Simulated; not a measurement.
# NaFeSe2N8, a composed functional: a self-consistent calculation at fixed positions

Program: an electronic-structure code (development build), plane waves with its own PAW datasets. The cell is a known structure type with other elements put in, at an estimated volume. It was generated, and needn't be a real material.

## Input

Lengths are in Å, energies in eV and positions fractional. Keys for the starting density, mixing and convergence are left out.

```yaml
crystal:
  lattice:
    - [4.176644, 2.7528, 0.0]
    - [4.176644, -2.7528, 0.0]
    - [0.310049, 0.0, -7.276007]
  atoms:
    - { symbol: Na, position: [0.0, 0.0, 0.5] }
    - { symbol: Fe, position: [0.0, 0.0, 0.0] }
    - { symbol: Se, position: [0.3652, 0.3652, 0.77589] }
    - { symbol: Se, position: [0.6348, 0.6348, 0.22411] }
    - { symbol: "N", position: [0.2362, 0.2362, 0.9565] }
    - { symbol: "N", position: [0.7638, 0.7638, 0.0435] }
    - { symbol: "N", position: [0.2862, 0.2862, 0.5754] }
    - { symbol: "N", position: [0.7138, 0.7138, 0.4246] }
    - { symbol: "N", position: [0.7285, 0.2359, 0.7952] }
    - { symbol: "N", position: [0.7641, 0.2715, 0.2048] }
    - { symbol: "N", position: [0.2715, 0.7641, 0.2048] }
    - { symbol: "N", position: [0.2359, 0.7285, 0.7952] }
kpoints:
  mp_grid: { grid: [4, 4, 3], shift: [0.0, 0.0, 0.5] }
magnetization:
  spin_polarized: false
scf:
  occupations: { method: gaussian, width: 0.0486 }
  lower_state_search: "off"
hamiltonian:
  pseudopotentials: { kind: paw }
  xc: { exchange: r2scan, correlation: pbe }
basis:
  ecutwfc: 500
```

## Result

- Free energy: -19984.4591 eV per cell, -1665.3716 eV per atom (its zero depends on the PAW datasets)
- Energy extrapolated to zero smearing: -19984.4533 eV per cell
- Valence electrons: 97
- k-points at the start of the run: 17
- Spin: not polarised

Electrons near each atom are the smooth valence density's integral over a sphere (radii in Å: Na 1.40, Fe 1.40, Se 1.40, N 1.02). The spheres may overlap, only waves up to 11 Å⁻¹ are summed, and the values aren't ionic charges.

| Atom | Electrons |
|---|---|
| Na 1 | 8.29 |
| Fe 2 | 16.06 |
| Se 3 | 17.88 |
| Se 4 | 17.88 |
| N 5 | 4.89 |
| N 6 | 4.89 |
| N 7 | 4.85 |
| N 8 | 4.85 |
| N 9 | 4.87 |
| N 10 | 4.87 |
| N 11 | 4.87 |
| N 12 | 4.87 |

Long-wave Fourier components of the smooth valence density, as its integral over the cell times exp(-iG·r), in electrons:

| h k l | d, Å | Re | Im |
|---|---|---|---|
| 0 0 1 | 7.276 | 17.1 | 0.00 |
| 0 1 0 | 4.596 | 2.36 | 0.00 |
| 1 0 0 | 4.596 | 2.36 | 0.00 |
| 1 1 0 | 4.173 | 17.9 | 0.00 |
| 0 1 1 | 3.927 | 28.6 | 0.00 |
| 1 0 1 | 3.927 | 28.6 | 0.00 |
| 0 1 -1 | 3.845 | -18.5 | 0.00 |
| 1 0 -1 | 3.845 | -18.5 | 0.00 |
| 1 1 1 | 3.688 | -19.6 | 0.00 |
| 0 0 2 | 3.638 | -4.67 | 0.00 |
| 1 1 -1 | 3.555 | 34.7 | 0.00 |
| 0 1 2 | 2.885 | 33.6 | 0.00 |
| 1 0 2 | 2.885 | 33.6 | 0.00 |
| 0 1 -2 | 2.820 | 26.9 | 0.00 |

This state isn't known to be the ground state.
